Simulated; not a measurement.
# Nb3Mn3Ge3, a composed functional: a self-consistent calculation at fixed positions

Program: an electronic-structure code (development build), plane waves with its own PAW datasets. The cell is strained, with displaced atoms. It was generated, and needn't be a real material.

## Input

Lengths are in Å, energies in eV and positions fractional. Keys for the starting density, mixing and convergence are left out.

```yaml
crystal:
  lattice:
    - [6.811996, 0.055165, 0.00896]
    - [-3.358224, 5.860369, -0.087242]
    - [0.004974, -0.053058, 3.654524]
  atoms:
    - { symbol: Nb, position: [0.579495, 0.011227, 0.511486] }
    - { symbol: Nb, position: [0.41462, 0.400861, 0.484766] }
    - { symbol: Nb, position: [0.994507, 0.575344, 0.486589] }
    - { symbol: Mn, position: [0.250906, 0.997768, 0.025662] }
    - { symbol: Mn, position: [0.758276, 0.747682, 0.96955] }
    - { symbol: Mn, position: [0.980015, 0.235496, 0.997552] }
    - { symbol: Ge, position: [0.345679, 0.684434, 0.976972] }
    - { symbol: Ge, position: [0.676981, 0.343822, 0.991975] }
    - { symbol: Ge, position: [0.016333, 0.985391, 0.498357] }
kpoints:
  mp_grid: { grid: [3, 3, 5], shift: [0.0, 0.5, 0.0] }
magnetization:
  spin_polarized: false
scf:
  occupations: { method: fermi_dirac, width: 0.136 }
  lower_state_search: "off"
hamiltonian:
  pseudopotentials: { kind: paw }
  xc: { exchange: r2scan, correlation: pbe }
basis:
  ecutwfc: 500
```

## Result

- Free energy: -38306.4124 eV per cell, -4256.2680 eV per atom (its zero depends on the PAW datasets)
- Energy extrapolated to zero smearing: -38306.1623 eV per cell
- Valence electrons: 126
- k-points at the start of the run: 23
- Spin: not polarised

Electrons near each atom are the smooth valence density's integral over a sphere (radii in Å: Nb 1.40, Mn 1.40, Ge 1.40). The spheres may overlap, only waves up to 11 Å⁻¹ are summed, and the values aren't ionic charges.

| Atom | Electrons |
|---|---|
| Nb 1 | 11.16 |
| Nb 2 | 11.08 |
| Nb 3 | 11.16 |
| Mn 4 | 14.72 |
| Mn 5 | 14.56 |
| Mn 6 | 14.47 |
| Ge 7 | 13.31 |
| Ge 8 | 13.50 |
| Ge 9 | 13.46 |

Long-wave Fourier components of the smooth valence density, as its integral over the cell times exp(-iG·r), in electrons:

| h k l | d, Å | Re | Im |
|---|---|---|---|
| 1 0 0 | 5.938 | 5.93 | 1.33 |
| 0 1 0 | 5.886 | 7.48 | 0.32 |
| 1 -1 0 | 5.854 | 3.71 | -5.25 |
| 0 0 1 | 3.653 | 20.7 | 1.63 |
| 1 1 0 | 3.424 | 11.8 | -10.8 |
| 2 -1 0 | 3.406 | 10.1 | 4.93 |
| 1 -2 0 | 3.376 | 9.36 | -8.48 |
| 0 1 -1 | 3.145 | -0.16 | 2.37 |
| 1 0 -1 | 3.128 | 0.11 | 4.38 |
| 1 -1 1 | 3.123 | -7.61 | 2.55 |
| 1 0 1 | 3.095 | -7.22 | 1.71 |
| 1 -1 -1 | 3.076 | -1.36 | 1.84 |
| 0 1 1 | 3.065 | -5.86 | 0.10 |
| 2 0 0 | 2.969 | 2.80 | 3.88 |

This state isn't known to be the ground state.
